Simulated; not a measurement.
# Ag2O4Rb2, a composed functional: a self-consistent calculation at fixed positions

Program: an electronic-structure code (development build), plane waves with its own PAW datasets. The cell is a known structure type with other elements put in, at an estimated volume, with no exact symmetry. It was generated, and needn't be a real material.

## Input

Lengths are in Å, energies in eV and positions fractional. Keys for the starting density, mixing and convergence are left out.

```yaml
crystal:
  lattice:
    - [4.99811537, 0.00191769, -0.01198962]
    - [2.49664588, -6.3517689, 0.04008095]
    - [0.01362047, 0.0416297, -5.63761254]
  atoms:
    - { symbol: Ag, position: [0.037745, 0.982562, 0.73351] }
    - { symbol: Ag, position: [0.975143, 0.031487, 0.235714] }
    - { symbol: O, position: [0.063032, 0.80873, 0.987971] }
    - { symbol: O, position: [0.880088, 0.2327, 0.495104] }
    - { symbol: O, position: [0.913165, 0.201897, 0.993151] }
    - { symbol: O, position: [0.086227, 0.805177, 0.487082] }
    - { symbol: Rb, position: [0.29499, 0.400413, 0.719171] }
    - { symbol: Rb, position: [0.690582, 0.624946, 0.248419] }
kpoints:
  mp_grid: { grid: [4, 3, 3], shift: [0.0, 0.5, 0.0] }
magnetization:
  spin_polarized: false
scf:
  occupations: { method: cold, width: 0.1433 }
  lower_state_search: "off"
hamiltonian:
  pseudopotentials: { kind: paw }
  xc: { exchange: slater, correlation: lyp }
basis:
  ecutwfc: 420
```

## Result

- Free energy: -23246.5440 eV per cell, -2905.8180 eV per atom (its zero depends on the PAW datasets)
- Energy extrapolated to zero smearing: -23246.5440 eV per cell
- Valence electrons: 80
- k-points at the start of the run: 19
- Spin: not polarised

Electrons near each atom are the smooth valence density's integral over a sphere (radii in Å: Ag 1.40, O 0.95, Rb 1.40). The spheres may overlap, only waves up to 11 Å⁻¹ are summed, and the values aren't ionic charges.

| Atom | Electrons |
|---|---|
| Ag 1 | 19.06 |
| Ag 2 | 19.09 |
| O 3 | 5.62 |
| O 4 | 5.54 |
| O 5 | 5.68 |
| O 6 | 5.66 |
| Rb 7 | 7.42 |
| Rb 8 | 7.42 |

Long-wave Fourier components of the smooth valence density, as the integral over the cell of the density times exp(-iG·r), in electrons:

| h k l | d, Å | Re | Im |
|---|---|---|---|
| 0 1 0 | 6.352 | 28.9 | -1.06 |
| 0 0 1 | 5.637 | -1.52 | -0.11 |
| 1 0 0 | 4.652 | 44.7 | 0.22 |
| 1 1 0 | 4.650 | 42.5 | -2.26 |
| 0 1 -1 | 4.247 | -1.28 | 0.73 |
| 0 1 1 | 4.186 | 4.73 | 0.16 |
| 1 0 1 | 3.606 | 15.9 | 1.64 |
| 1 1 -1 | 3.589 | 7.81 | -0.67 |
| 1 1 1 | 3.586 | -8.52 | -0.22 |
| 1 0 -1 | 3.571 | -13.8 | 1.04 |
| 1 -1 0 | 3.232 | 27.1 | 0.08 |
| 1 2 0 | 3.230 | 25.5 | -3.70 |
| 0 2 0 | 3.176 | 10.5 | 0.07 |
| 1 -1 1 | 2.821 | 5.70 | 0.54 |

This state isn't known to be the ground state.
